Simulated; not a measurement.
# Cu2Se2, PBE +U: a self-consistent calculation at fixed positions

Program: an electronic-structure code (development build), plane waves with its own PAW datasets. The cell is a known structure type with other elements put in, at an estimated volume. It was generated, and needn't be a real material.

## Input

Lengths are in Å, energies in eV and positions fractional. Keys for the starting density, mixing and convergence are left out.

```yaml
crystal:
  lattice:
    - [5.33183602, 2.66591801, 2.66591801]
    - [2.66591801, 5.33183602, 2.66591801]
    - [2.66591801, 2.66591801, 5.33183602]
  atoms:
    - { symbol: Cu, position: [0.0, 0.0, 0.0], spin: 1.0 }
    - { symbol: Cu, position: [0.5, 0.5, 0.5], spin: 1.0 }
    - { symbol: Se, position: [0.25, 0.25, 0.25] }
    - { symbol: Se, position: [0.75, 0.75, 0.75] }
kpoints:
  mp_grid: { grid: [6, 6, 6], shift: [0.0, 0.0, 0.0] }
magnetization:
  spin_polarized: true
scf:
  occupations: { method: fermi_dirac }
hamiltonian:
  pseudopotentials: { kind: paw }
  xc: pbe
  hubbard:
    projectors: all-electron-ortho-atomic
    sites: [{ species: Cu, l: d, u_eff: 7.0 }]
basis:
  ecutwfc: 420
```

## Result

- Free energy: -24186.9745 eV per cell, -6046.7436 eV per atom (its zero depends on the PAW datasets)
- Energy extrapolated to zero smearing: -24186.9345 eV per cell
- Valence electrons: 70
- k-points at the start of the run: 32
- Spin: collinear, with every site's spin moment under 0.01 μB

Electrons near each atom are the smooth valence density's integral over a sphere (radii in Å: Cu 1.40, Se 1.40). The spheres may overlap, only waves up to 11 Å⁻¹ are summed, and the values aren't ionic charges.

| Atom | Electrons |
|---|---|
| Cu 1 | 18.40 |
| Cu 2 | 18.40 |
| Se 3 | 14.90 |
| Se 4 | 14.90 |

Long-wave Fourier components of the smooth valence density, as the integral over the cell of the density times exp(-iG·r), in electrons:

| h k l | d, Å | Re | Im |
|---|---|---|---|
| 2 2 2 | 3.078 | 7.48 | 0.00 |
| 0 1 1 | 3.078 | 7.50 | 0.00 |
| 1 0 1 | 3.078 | 7.50 | 0.00 |
| 1 1 0 | 3.078 | 7.50 | 0.00 |
| 1 1 2 | 2.666 | 47.4 | 0.00 |
| 2 1 1 | 2.666 | 47.4 | 0.00 |
| 1 2 1 | 2.666 | 47.4 | 0.00 |
| 2 3 3 | 1.885 | 36.5 | 0.00 |
| 3 2 3 | 1.885 | 36.5 | 0.00 |
| 3 3 2 | 1.885 | 36.5 | 0.00 |
| 0 1 -1 | 1.885 | 36.5 | 0.00 |
| 1 0 -1 | 1.885 | 36.5 | 0.00 |
| 1 -1 0 | 1.885 | 36.5 | 0.00 |
| 4 3 3 | 1.608 | 6.51 | 0.00 |

This state isn't known to be the ground state.
